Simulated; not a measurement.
# FeSnLi2S4, r2SCAN +U: a self-consistent calculation at fixed positions

Program: an electronic-structure code (development build), plane waves with its own PAW datasets. The cell is a known structure type with other elements put in, at an estimated volume. It was generated, and needn't be a real material.

## Input

Lengths are in Å, energies in eV and positions fractional. Keys for the starting density, mixing and convergence are left out.

```yaml
crystal:
  lattice:
    - [4.30872017, 4.3732446, 0.0]
    - [4.30872017, -4.3732446, 0.0]
    - [4.31531192, 0.0, -4.34100126]
  atoms:
    - { symbol: Fe, position: [0.0054, 0.9946, 0.5] }
    - { symbol: Sn, position: [0.25505, 0.74495, 0.0] }
    - { symbol: Li, position: [0.7966, 0.2034, 0.0] }
    - { symbol: Li, position: [0.5373, 0.4627, 0.5] }
    - { symbol: S, position: [0.6156, 0.8502, 0.9741] }
    - { symbol: S, position: [0.1498, 0.3844, 0.0259] }
    - { symbol: S, position: [0.3335, 0.0803, 0.5618] }
    - { symbol: S, position: [0.9197, 0.6665, 0.4382] }
kpoints:
  mp_grid: { grid: [4, 4, 4], shift: [0.0, 0.0, 0.0] }
magnetization:
  spin_polarized: true
scf:
  occupations: { method: gaussian, width: 0.0245 }
hamiltonian:
  pseudopotentials: { kind: paw }
  xc: r2scan
  hubbard:
    projectors: all-electron-ortho-atomic
    sites: [{ species: Fe, l: d, u_eff: 4.64 }]
basis:
  ecutwfc: 500
```

## Result

- Free energy: -14562.6442 eV per cell, -1820.3305 eV per atom (its zero depends on the PAW datasets)
- Energy extrapolated to zero smearing: -14562.6442 eV per cell
- Valence electrons: 60
- k-points at the start of the run: 24
- Spin: collinear
- Total spin moment of the cell: about 4.0 μB

Electrons near each atom are the smooth valence density's integral over a sphere (radii in Å: Fe 1.40, Sn 1.40, Li 1.40, S 1.32). The spheres may overlap, only waves up to 11 Å⁻¹ are summed, and the values aren't ionic charges. The spin moments are the program's own, from other spheres that don't overlap.

| Atom | Electrons | Spin moment, μB |
|---|---|---|
| Fe 1 | 15.36 | 3.50 |
| Sn 2 | 13.00 | 0.00 |
| Li 3 | 2.45 | 0.00 |
| Li 4 | 2.69 | 0.01 |
| S 5 | 5.60 | 0.02 |
| S 6 | 5.60 | 0.02 |
| S 7 | 5.60 | 0.02 |
| S 8 | 5.60 | 0.02 |

Eigenvalues of the Hubbard occupation matrices (spin up; spin down):

- Fe 1 3d: 0.99 0.99 0.99 0.99 1.00; 0.04 0.08 0.08 0.10 0.98

Long-wave Fourier components of the smooth valence density, as its integral over the cell times exp(-iG·r), in electrons:

| h k l | d, Å | Re | Im |
|---|---|---|---|
| 0 1 1 | 5.015 | -12.2 | 11.3 |
| 1 0 1 | 5.015 | -12.2 | -11.3 |
| 0 1 0 | 5.010 | 12.8 | 11.2 |
| 1 0 0 | 5.010 | 12.8 | -11.2 |
| 1 -1 0 | 4.373 | 3.67 | -0.07 |
| 0 0 1 | 4.341 | -2.44 | 0.00 |
| 1 1 1 | 4.309 | -2.49 | 0.00 |
| 1 -1 1 | 3.081 | -22.2 | 13.9 |
| 1 -1 -1 | 3.081 | -22.2 | 13.9 |
| 0 2 1 | 3.069 | -23.4 | 7.60 |
| 2 0 1 | 3.069 | -23.4 | -7.60 |
| 1 1 2 | 3.060 | 13.0 | 0.00 |
| 1 1 0 | 3.056 | 13.0 | 0.00 |
| 1 -2 -1 | 2.632 | -9.52 | 4.74 |

This state isn't known to be the ground state.
